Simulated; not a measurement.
# Mn2In4, PBE with spin-orbit coupling: a self-consistent calculation at fixed positions

Program: an electronic-structure code (development build), plane waves with its own PAW datasets. The cell is a known structure type with other elements put in, at an estimated volume. It was generated, and needn't be a real material.

## Input

Lengths are in Å, energies in eV and positions fractional. Keys for the starting density, mixing and convergence are left out.

```yaml
crystal:
  lattice:
    - [0.0, 0.0, 5.38167]
    - [3.298043, -3.298043, 2.690835]
    - [3.298043, 3.298043, -2.690835]
  atoms:
    - { symbol: Mn, position: [0.25, 0.0, 0.0] }
    - { symbol: Mn, position: [0.75, 0.0, 0.0] }
    - { symbol: In, position: [0.16143, 0.17714, 0.5] }
    - { symbol: In, position: [0.33857, 0.5, 0.17714] }
    - { symbol: In, position: [0.83857, 0.82286, 0.5] }
    - { symbol: In, position: [0.66143, 0.5, 0.82286] }
kpoints:
  mp_grid: { grid: [4, 4, 4], shift: [0.0, 0.0, 0.0] }
magnetization:
  noncollinear: true
  spin_orbit: true
scf:
  occupations: { method: methfessel_paxton, width: 0.0164 }
hamiltonian:
  pseudopotentials: { kind: paw_fr }
  xc: pbe
basis:
  ecutwfc: 420
```

## Result

- Free energy: -30195.0829 eV per cell, -5032.5138 eV per atom (its zero depends on the PAW datasets)
- Energy extrapolated to zero smearing: -30195.0827 eV per cell
- Valence electrons: 82
- k-points at the start of the run: 64 (the crystal's symmetry wasn't imposed)
- Spin: spinor wavefunctions, with every site's spin moment under 0.01 μB

Electrons near each atom are the smooth valence density's integral over a sphere (radii in Å: Mn 1.40, In 1.40). The spheres may overlap, only waves up to 11 Å⁻¹ are summed, and the values aren't ionic charges.

| Atom | Electrons |
|---|---|
| Mn 1 | 14.45 |
| Mn 2 | 14.45 |
| In 3 | 11.52 |
| In 4 | 11.52 |
| In 5 | 11.52 |
| In 6 | 11.52 |

Long-wave Fourier components of the smooth valence density, as its integral over the cell times exp(-iG·r), in electrons:

| h k l | d, Å | Re | Im |
|---|---|---|---|
| 0 0 1 | 4.664 | 14.3 | 0.00 |
| 0 1 0 | 4.664 | 14.3 | 0.00 |
| 0 1 1 | 3.298 | 7.55 | 0.00 |
| 0 1 -1 | 3.298 | 7.55 | 0.00 |
| 2 1 -1 | 2.691 | 7.95 | 0.00 |
| 1 0 1 | 2.587 | -19.9 | 0.00 |
| 1 0 -2 | 2.587 | 19.9 | 0.00 |
| 1 1 1 | 2.587 | 19.9 | 0.00 |
| 1 1 -2 | 2.587 | -19.9 | 0.00 |
| 1 2 0 | 2.587 | -19.9 | 0.00 |
| 1 2 -1 | 2.587 | 19.9 | 0.00 |
| 1 -1 0 | 2.587 | 19.9 | 0.00 |
| 1 -1 -1 | 2.587 | -19.9 | 0.00 |
| 0 0 2 | 2.332 | 21.6 | 0.00 |

A later search on this cell and these settings reached a state 151 meV per atom lower, so the state above isn't the ground state.
